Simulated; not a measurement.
# GdRh5, PBE: a self-consistent calculation at fixed positions

Program: an electronic-structure code (development build), plane waves with its own PAW datasets. The cell is a known structure type with other elements put in, at an estimated volume. It was generated, and needn't be a real material.

## Input

Lengths are in Å, energies in eV and positions fractional. Keys for the starting density, mixing and convergence are left out.

```yaml
crystal:
  lattice:
    - [2.542617, 4.403938, 0.0]
    - [-2.542617, 4.403938, 0.0]
    - [0.0, 0.0, 4.120078]
  atoms:
    - { symbol: Gd, position: [0.0, 0.0, 0.0] }
    - { symbol: Rh, position: [0.5, 0.5, 0.5] }
    - { symbol: Rh, position: [0.5, 0.0, 0.5] }
    - { symbol: Rh, position: [0.0, 0.5, 0.5] }
    - { symbol: Rh, position: [0.3333, 0.3334, 0.0] }
    - { symbol: Rh, position: [0.6666, 0.6667, 0.0] }
kpoints:
  mp_grid: { grid: [4, 4, 5], shift: [0.0, 0.0, 0.0] }
magnetization:
  spin_polarized: false
scf:
  occupations: { method: fermi_dirac }
  lower_state_search: "off"
hamiltonian:
  pseudopotentials: { kind: paw }
  xc: pbe
basis:
  ecutwfc: 420
```

## Result

- Free energy: -41340.5801 eV per cell, -6890.0967 eV per atom (its zero depends on the PAW datasets)
- Energy extrapolated to zero smearing: -41340.1293 eV per cell
- Valence electrons: 103
- k-points at the start of the run: 21
- Spin: not polarised

Electrons near each atom are the smooth valence density's integral over a sphere (radii in Å: Gd 1.40, Rh 1.40). The spheres may overlap, only waves up to 11 Å⁻¹ are summed, and the values aren't ionic charges.

| Atom | Electrons |
|---|---|
| Gd 1 | 15.93 |
| Rh 2 | 16.70 |
| Rh 3 | 16.70 |
| Rh 4 | 16.70 |
| Rh 5 | 16.66 |
| Rh 6 | 16.66 |

Long-wave Fourier components of the smooth valence density, as its integral over the cell times exp(-iG·r), in electrons:

| h k l | d, Å | Re | Im |
|---|---|---|---|
| 0 1 0 | 4.404 | -13.5 | 0.00 |
| 1 0 0 | 4.404 | -13.5 | 0.00 |
| 1 1 0 | 4.404 | -13.5 | 0.00 |
| 0 0 1 | 4.120 | 0.07 | 0.00 |
| 0 1 1 | 3.009 | 10.5 | 0.00 |
| 0 1 -1 | 3.009 | 10.5 | 0.00 |
| 1 0 1 | 3.009 | 10.5 | 0.00 |
| 1 0 -1 | 3.009 | 10.5 | 0.00 |
| 1 1 1 | 3.009 | 10.5 | 0.00 |
| 1 1 -1 | 3.009 | 10.5 | 0.00 |
| 1 -1 0 | 2.543 | 17.9 | 0.01 |
| 1 2 0 | 2.543 | 17.9 | -0.01 |
| 2 1 0 | 2.543 | 17.9 | 0.01 |
| 0 2 0 | 2.202 | 22.8 | 0.00 |

This state isn't known to be the ground state.
